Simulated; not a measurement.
# EuOsS4Li2, PBE +U: a self-consistent calculation at fixed positions

Program: an electronic-structure code (development build), plane waves with its own PAW datasets. The cell is a known structure type with other elements put in, at an estimated volume. It was generated, and needn't be a real material.

## Input

Lengths are in Å, energies in eV and positions fractional. Keys for the starting density, mixing and convergence are left out.

```yaml
crystal:
  lattice:
    - [-3.28626344, 3.28626344, 3.86436061]
    - [3.28626344, -3.28626344, 3.86436061]
    - [3.28626344, 3.28626344, -3.86436061]
  atoms:
    - { symbol: Eu, position: [0.0, 0.0, 0.0], spin: -3.64 }
    - { symbol: Os, position: [0.5, 0.5, 0.0], spin: 1.0 }
    - { symbol: S, position: [0.46722, 0.46722, 0.60724] }
    - { symbol: S, position: [0.53278, 0.14002, 0.0] }
    - { symbol: S, position: [0.85998, 0.85998, 0.39276] }
    - { symbol: S, position: [0.14002, 0.53278, 0.0] }
    - { symbol: Li, position: [0.75, 0.25, 0.5] }
    - { symbol: Li, position: [0.25, 0.75, 0.5] }
kpoints:
  mp_grid: { grid: [4, 4, 4], shift: [0.5, 0.5, 0.5] }
magnetization:
  spin_polarized: true
scf:
  occupations: { method: fermi_dirac }
hamiltonian:
  pseudopotentials: { kind: paw }
  xc: pbe
  hubbard:
    projectors: all-electron-ortho-atomic
    sites:
      - { species: Eu, l: f, u_eff: 3.55 }
      - { species: Os, l: d, u_eff: 2.53 }
basis:
  ecutwfc: 420
```

## Result

- Free energy: -24173.5578 eV per cell, -3021.6947 eV per atom (its zero depends on the PAW datasets)
- Valence electrons: 63
- Spin: collinear
- Total spin moment of the cell: about -7.0 μB

Electrons near each atom are the smooth valence density's integral over a sphere (radii in Å: Eu 1.40, Os 1.40, S 1.32, Li 1.40). The spheres may overlap, only waves up to 11 Å⁻¹ are summed, and the values aren't ionic charges. The spin moments are the program's own, from other spheres that don't overlap.

| Atom | Electrons | Spin moment, μB |
|---|---|---|
| Eu 1 | 14.78 | -6.86 |
| Os 2 | 15.24 | -0.02 |
| S 3 | 5.49 | 0.01 |
| S 4 | 5.49 | 0.01 |
| S 5 | 5.49 | 0.01 |
| S 6 | 5.49 | 0.01 |
| Li 7 | 2.81 | 0.00 |
| Li 8 | 2.81 | 0.00 |

Long-wave Fourier components of the smooth valence density, as its integral over the cell times exp(-iG·r), in electrons:

| h k l | d, Å | Re | Im |
|---|---|---|---|
| 0 1 0 | 5.007 | -2.50 | 0.00 |
| 0 1 -1 | 5.007 | -2.50 | 0.00 |
| 1 0 0 | 5.007 | -2.50 | 0.00 |
| 1 0 -1 | 5.007 | -2.50 | 0.00 |
| 0 0 1 | 4.647 | 22.6 | 0.00 |
| 1 -1 0 | 4.647 | 22.6 | 0.00 |
| 1 1 -1 | 3.864 | 11.7 | 0.00 |
| 1 -1 1 | 3.286 | 14.7 | 0.00 |
| 1 -1 -1 | 3.286 | 14.7 | 0.00 |
| 0 2 -1 | 2.971 | 21.9 | -8.29 |
| 1 1 0 | 2.971 | 21.9 | 8.29 |
| 1 1 -2 | 2.971 | 21.9 | 8.29 |
| 2 0 -1 | 2.971 | 21.9 | -8.29 |
| 1 -2 0 | 2.747 | 2.01 | -4.63 |

This state isn't known to be the ground state.
